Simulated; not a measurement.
# Ir2Si2Sm, PBE: a self-consistent calculation at fixed positions

Program: an electronic-structure code (development build), plane waves with its own PAW datasets. The cell is a known structure type with other elements put in, then strained and with its atoms displaced. It was generated, and needn't be a real material.

## Input

Lengths are in Å, energies in eV and positions fractional. Keys for the starting density, mixing and convergence are left out.

```yaml
crystal:
  lattice:
    - [0.002907, 4.071125, -0.01318]
    - [4.076725, 0.002907, 0.003144]
    - [2.035933, 2.05329, -5.01363]
  atoms:
    - { symbol: Ir, position: [0.709792, 0.242303, 0.482739] }
    - { symbol: Ir, position: [0.274108, 0.795296, 0.498231] }
    - { symbol: Si, position: [0.312802, 0.376052, 0.254971] }
    - { symbol: Si, position: [0.640574, 0.562597, 0.757839] }
    - { symbol: Sm, position: [0.960317, 0.935281, 0.012966] }
kpoints:
  mp_grid: { grid: [5, 5, 4], shift: [0.5, 0.0, 0.5] }
magnetization:
  spin_polarized: false
scf:
  occupations: { method: fermi_dirac }
  lower_state_search: "off"
hamiltonian:
  pseudopotentials: { kind: paw }
  xc: pbe
basis:
  ecutwfc: 420
```

## Result

- Free energy: -33386.2136 eV per cell, -6677.2427 eV per atom (its zero depends on the PAW datasets)
- Energy extrapolated to zero smearing: -33385.8204 eV per cell
- Valence electrons: 58
- k-points at the start of the run: 50
- Spin: not polarised

Electrons near each atom are the smooth valence density's integral over a sphere (radii in Å: Ir 1.40, Si 1.40, Sm 1.40). The spheres may overlap, only waves up to 11 Å⁻¹ are summed, and the values aren't ionic charges.

| Atom | Electrons |
|---|---|
| Ir 1 | 16.39 |
| Ir 2 | 16.35 |
| Si 3 | 4.24 |
| Si 4 | 3.86 |
| Sm 5 | 13.79 |

Long-wave Fourier components of the smooth valence density, as its integral over the cell times exp(-iG·r), in electrons:

| h k l | d, Å | Re | Im |
|---|---|---|---|
| 0 0 1 | 5.008 | -15.2 | -2.69 |
| 1 0 1 | 3.780 | 13.2 | 2.11 |
| 0 1 0 | 3.778 | 10.7 | 3.14 |
| 0 1 1 | 3.774 | 2.85 | 3.40 |
| 1 0 0 | 3.763 | 3.56 | 2.08 |
| 1 1 1 | 2.883 | -8.73 | 5.30 |
| 1 -1 0 | 2.879 | -8.95 | -4.64 |
| 1 0 2 | 2.590 | 3.07 | -0.16 |
| 0 1 -1 | 2.585 | 5.22 | 3.98 |
| 0 1 2 | 2.581 | 12.5 | 1.91 |
| 1 0 -1 | 2.574 | 10.5 | 2.55 |
| 0 0 2 | 2.504 | 21.7 | 0.89 |
| 1 1 2 | 2.502 | 20.7 | 4.03 |
| 1 -1 1 | 2.502 | 22.9 | 1.97 |

This state isn't known to be the ground state.
